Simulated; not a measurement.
# Ag3Bi3S6, r2SCAN: a self-consistent calculation at fixed positions

Program: an electronic-structure code (development build), plane waves with its own PAW datasets. The cell is disordered. It was generated, and needn't be a real material.

## Input

Lengths are in Å, energies in eV and positions fractional. Keys for the starting density, mixing and convergence are left out.

```yaml
crystal:
  lattice:
    - [5.870225, 0.391338, -0.137013]
    - [-0.953657, 6.509253, -0.776597]
    - [-0.655463, 1.486227, 7.055454]
  atoms:
    - { symbol: Ag, position: [0.306298, 0.584939, 0.220426] }
    - { symbol: Ag, position: [0.057462, 0.177593, 0.04937] }
    - { symbol: Ag, position: [0.84059, 0.931669, 0.720476] }
    - { symbol: Bi, position: [0.173828, 0.301599, 0.605301] }
    - { symbol: Bi, position: [0.528328, 0.989303, 0.030855] }
    - { symbol: Bi, position: [0.594599, 0.211094, 0.398214] }
    - { symbol: S, position: [0.824304, 0.507674, 0.153891] }
    - { symbol: S, position: [0.875294, 0.50354, 0.805682] }
    - { symbol: S, position: [0.251872, 0.726821, 0.794832] }
    - { symbol: S, position: [0.475698, 0.413192, 0.920606] }
    - { symbol: S, position: [0.534499, 0.617675, 0.580629] }
    - { symbol: S, position: [0.940353, 0.657766, 0.466904] }
kpoints:
  mp_grid: { grid: [3, 3, 3], shift: [0.0, 0.5, 0.5] }
magnetization:
  spin_polarized: false
scf:
  occupations: { method: cold, width: 0.2763 }
  lower_state_search: "off"
hamiltonian:
  pseudopotentials: { kind: paw }
  xc: r2scan
basis:
  ecutwfc: 500
```

## Result

- Free energy: -65473.0039 eV per cell, -5456.0837 eV per atom (its zero depends on the PAW datasets)
- Energy extrapolated to zero smearing: -65473.0135 eV per cell
- Valence electrons: 138
- k-points at the start of the run: 14
- Spin: not polarised

Electrons near each atom are the smooth valence density's integral over a sphere (radii in Å: Ag 1.40, Bi 1.40, S 1.32). The spheres may overlap, only waves up to 11 Å⁻¹ are summed, and the values aren't ionic charges.

| Atom | Electrons |
|---|---|
| Ag 1 | 17.89 |
| Ag 2 | 17.88 |
| Ag 3 | 17.93 |
| Bi 4 | 12.68 |
| Bi 5 | 12.74 |
| Bi 6 | 12.75 |
| S 7 | 5.13 |
| S 8 | 5.18 |
| S 9 | 5.14 |
| S 10 | 5.22 |
| S 11 | 5.17 |
| S 12 | 5.13 |

Long-wave Fourier components of the smooth valence density, as the integral over the cell of the density times exp(-iG·r), in electrons:

| h k l | d, Å | Re | Im |
|---|---|---|---|
| 0 0 1 | 7.173 | 9.82 | 1.78 |
| 0 1 0 | 6.576 | -1.28 | -12.8 |
| 1 0 0 | 5.843 | 2.89 | -4.44 |
| 0 1 1 | 5.091 | 4.70 | 13.7 |
| 1 0 -1 | 4.750 | 17.0 | -23.2 |
| 0 1 -1 | 4.636 | 16.9 | -17.9 |
| 1 -1 0 | 4.519 | 8.51 | 28.1 |
| 1 0 1 | 4.338 | -12.1 | 9.26 |
| 1 1 0 | 4.231 | -0.46 | 15.1 |
| 1 -1 -1 | 4.082 | -3.10 | -10.1 |
| 1 1 -1 | 3.655 | 3.78 | -9.30 |
| 1 1 1 | 3.634 | -2.12 | -29.2 |
| 1 -1 1 | 3.609 | -2.79 | 30.2 |
| 0 0 2 | 3.586 | -1.12 | -19.9 |

This state isn't known to be the ground state.
